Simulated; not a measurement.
# B3LiCa4N6, a composed functional: a self-consistent calculation at fixed positions

Program: an electronic-structure code (development build), plane waves with its own PAW datasets. The cell is strained, with displaced atoms. It was generated, and needn't be a real material.

## Input

Lengths are in Å, energies in eV and positions fractional. Keys for the starting density, mixing and convergence are left out.

```yaml
crystal:
  lattice:
    - [-3.722673, 3.633111, 3.609344]
    - [3.669828, -3.582935, 3.506324]
    - [3.630641, 3.490903, -3.559168]
  atoms:
    - { symbol: B, position: [0.978622, 0.497709, 0.50331] }
    - { symbol: B, position: [0.467859, 0.974575, 0.481894] }
    - { symbol: B, position: [0.505634, 0.510212, 0.996578] }
    - { symbol: Li, position: [0.992825, 0.99924, 0.975684] }
    - { symbol: Ca, position: [0.469977, 0.476726, 0.505338] }
    - { symbol: Ca, position: [0.509542, 0.026315, 0.031269] }
    - { symbol: Ca, position: [0.029399, 0.994739, 0.485466] }
    - { symbol: Ca, position: [0.020067, 0.518883, 0.982954] }
    - { symbol: "N", position: [0.013806, 0.318354, 0.317857] }
    - { symbol: "N", position: [0.318106, 0.002758, 0.288061] }
    - { symbol: "N", position: [0.000506, 0.723987, 0.702545] }
    - { symbol: "N", position: [0.663087, 0.967047, 0.662968] }
    - { symbol: "N", position: [0.341542, 0.332643, 0.005174] }
    - { symbol: "N", position: [0.683795, 0.676311, 0.992406] }
kpoints:
  mp_grid: { grid: [4, 4, 4], shift: [0.5, 0.5, 0.0] }
magnetization:
  spin_polarized: false
scf:
  occupations: { method: fermi_dirac }
  lower_state_search: "off"
hamiltonian:
  pseudopotentials: { kind: paw }
  xc: { exchange: r2scan, correlation: pbe }
basis:
  ecutwfc: 500
```

## Result

- Free energy: -10287.4542 eV per cell, -734.8182 eV per atom (its zero depends on the PAW datasets)
- Energy extrapolated to zero smearing: -10287.4542 eV per cell
- Valence electrons: 82
- k-points at the start of the run: 32
- Spin: not polarised

Electrons near each atom are the smooth valence density's integral over a sphere (radii in Å: B 1.15, Li 1.40, Ca 1.40, N 1.02). The spheres may overlap, only waves up to 11 Å⁻¹ are summed, and the values aren't ionic charges.

| Atom | Electrons |
|---|---|
| B 1 | 3.56 |
| B 2 | 4.33 |
| B 3 | 5.21 |
| Li 4 | 3.12 |
| Ca 5 | 8.52 |
| Ca 6 | 8.49 |
| Ca 7 | 8.47 |
| Ca 8 | 8.45 |
| N 9 | 4.97 |
| N 10 | 5.20 |
| N 11 | 4.97 |
| N 12 | 5.04 |
| N 13 | 5.26 |
| N 14 | 5.27 |

Long-wave Fourier components of the smooth valence density, as its integral over the cell times exp(-iG·r), in electrons:

| h k l | d, Å | Re | Im |
|---|---|---|---|
| 1 -1 0 | 5.163 | 3.84 | -2.84 |
| 1 0 -1 | 5.131 | 2.48 | 0.15 |
| 1 0 0 | 5.069 | 0.67 | -3.62 |
| 0 1 0 | 5.058 | 2.41 | 0.62 |
| 0 0 1 | 5.034 | 2.68 | -1.16 |
| 0 1 -1 | 4.999 | 2.95 | 3.23 |
| 1 -1 -1 | 3.649 | -8.70 | -2.87 |
| 1 -1 1 | 3.561 | -8.48 | 0.66 |
| 1 1 -1 | 3.557 | -6.82 | 1.53 |
| 2 -1 -1 | 3.002 | -11.4 | 7.12 |
| 2 -1 0 | 2.964 | -9.16 | -2.01 |
| 1 -2 0 | 2.958 | -10.5 | -2.50 |
| 2 0 -1 | 2.957 | -8.54 | -1.34 |
| 1 0 -2 | 2.937 | -9.97 | -6.82 |

This state isn't known to be the ground state.
